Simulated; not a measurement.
# Cs2Br6Cd2, PBE: a self-consistent calculation at fixed positions

Program: an electronic-structure code (development build), plane waves with its own PAW datasets. The cell matches entry 1527655 of the Crystallography Open Database, at 1.038 times its volume per atom.

## Input

Lengths are in Å, energies in eV and positions fractional. Keys for the starting density, mixing and convergence are left out.

```yaml
crystal:
  lattice:
    - [7.958796, 0.0, 0.0]
    - [-3.979398, 6.892524, 0.0]
    - [0.0, 0.0, 6.809676]
  atoms:
    - { symbol: Cs, position: [0.6667, 0.3333, 0.25] }
    - { symbol: Cs, position: [0.3334, 0.6667, 0.75] }
    - { symbol: Br, position: [0.1667, 0.8333, 0.25] }
    - { symbol: Br, position: [0.3334, 0.1667, 0.75] }
    - { symbol: Br, position: [0.1667, 0.3334, 0.25] }
    - { symbol: Br, position: [0.8333, 0.1667, 0.75] }
    - { symbol: Br, position: [0.6666, 0.8333, 0.25] }
    - { symbol: Br, position: [0.8333, 0.6666, 0.75] }
    - { symbol: Cd, position: [0.0, 0.0, 0.0] }
    - { symbol: Cd, position: [0.0, 0.0, 0.5] }
kpoints:
  mp_grid: { grid: [3, 3, 3], shift: [0.0, 0.0, 0.5] }
magnetization:
  spin_polarized: false
scf:
  occupations: { method: fermi_dirac }
  lower_state_search: "off"
hamiltonian:
  pseudopotentials: { kind: paw }
  xc: pbe
basis:
  ecutwfc: 420
```

## Result

- Free energy: -44562.3245 eV per cell, -4456.2324 eV per atom (its zero depends on the PAW datasets)
- Energy extrapolated to zero smearing: -44562.3245 eV per cell
- Valence electrons: 100
- k-points at the start of the run: 8
- Spin: not polarised

Electrons near each atom are the smooth valence density's integral over a sphere (radii in Å: Cs 1.40, Br 1.40, Cd 1.40). The spheres may overlap, only waves up to 11 Å⁻¹ are summed, and the values aren't ionic charges.

| Atom | Electrons |
|---|---|
| Cs 1 | 6.67 |
| Cs 2 | 6.67 |
| Br 3 | 6.05 |
| Br 4 | 6.05 |
| Br 5 | 6.05 |
| Br 6 | 6.05 |
| Br 7 | 6.05 |
| Br 8 | 6.05 |
| Cd 9 | 18.51 |
| Cd 10 | 18.51 |

Long-wave Fourier components of the smooth valence density, as its integral over the cell times exp(-iG·r), in electrons:

| h k l | d, Å | Re | Im |
|---|---|---|---|
| 0 1 0 | 6.893 | 35.4 | 0.00 |
| 1 0 0 | 6.893 | 35.4 | 0.00 |
| 1 -1 0 | 6.893 | 35.4 | 0.00 |
| 0 1 1 | 4.844 | -0.95 | 0.00 |
| 0 1 -1 | 4.844 | 0.95 | 0.00 |
| 1 0 1 | 4.844 | 0.95 | 0.00 |
| 1 0 -1 | 4.844 | -0.95 | 0.00 |
| 1 -1 1 | 4.844 | -0.95 | 0.00 |
| 1 -1 -1 | 4.844 | 0.95 | 0.00 |
| 1 1 0 | 3.979 | 31.7 | 0.00 |
| 1 -2 0 | 3.979 | 31.7 | 0.00 |
| 2 -1 0 | 3.979 | 31.7 | -0.01 |
| 0 2 0 | 3.446 | 14.5 | 0.00 |
| 2 0 0 | 3.446 | 14.5 | 0.00 |

This state isn't known to be the ground state.
